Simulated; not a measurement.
# LiLu, PBE: a self-consistent calculation at fixed positions

Program: an electronic-structure code (development build), plane waves with its own PAW datasets. The system is an isolated atom, molecule or cluster in a periodic box.

## Input

Lengths are in Å, energies in eV and positions fractional. Keys for the starting density, mixing and convergence are left out.

```yaml
crystal:
  lattice:
    - [6.045747, 0.0, 0.0]
    - [0.0, 7.421544, 0.0]
    - [0.0, 0.0, 11.255606]
  atoms:
    - { symbol: Li, position: [0.789761, 0.579938, 0.188899] }
    - { symbol: Lu, position: [0.895084, 0.302564, 0.931092] }
kpoints:
  mp_grid: { grid: [1, 1, 1], shift: [0.0, 0.0, 0.0] }
magnetization:
  spin_polarized: false
scf:
  occupations: { method: fermi_dirac }
  lower_state_search: "off"
hamiltonian:
  pseudopotentials: { kind: paw }
  xc: pbe
basis:
  ecutwfc: 420
```

## Result

- Free energy: -14932.6254 eV per cell, -7466.3127 eV per atom (its zero depends on the PAW datasets)
- Energy extrapolated to zero smearing: -14932.5269 eV per cell
- Valence electrons: 28
- k-points at the start of the run: 1
- Spin: not polarised

Electrons near each atom are the smooth valence density's integral over a sphere (radii in Å: Li 1.40, Lu 1.40). The spheres may overlap, only waves up to 11 Å⁻¹ are summed, and the values aren't ionic charges.

| Atom | Electrons |
|---|---|
| Li 1 | 2.25 |
| Lu 2 | 22.58 |

Long-wave Fourier components of the smooth valence density, as its integral over the cell times exp(-iG·r), in electrons:

| h k l | d, Å | Re | Im |
|---|---|---|---|
| 0 0 1 | 11.256 | 22.9 | 7.42 |
| 0 1 0 | 7.421 | -9.81 | -20.5 |
| 0 1 1 | 6.196 | 2.31 | -19.6 |
| 0 1 -1 | 6.196 | -17.3 | -17.6 |
| 1 0 0 | 6.046 | 17.9 | 15.7 |
| 0 0 2 | 5.628 | 12.4 | 14.8 |
| 1 0 1 | 5.326 | 12.1 | 19.2 |
| 1 0 -1 | 5.326 | 19.0 | 6.32 |
| 1 1 0 | 4.687 | 5.14 | -21.1 |
| 1 -1 0 | 4.687 | -16.8 | 9.10 |
| 0 1 2 | 4.484 | 12.4 | -16.7 |
| 0 1 -2 | 4.484 | -18.4 | -9.58 |
| 1 1 1 | 4.327 | 11.8 | -13.9 |
| 1 1 -1 | 4.327 | -1.20 | -21.9 |

This state isn't known to be the ground state.
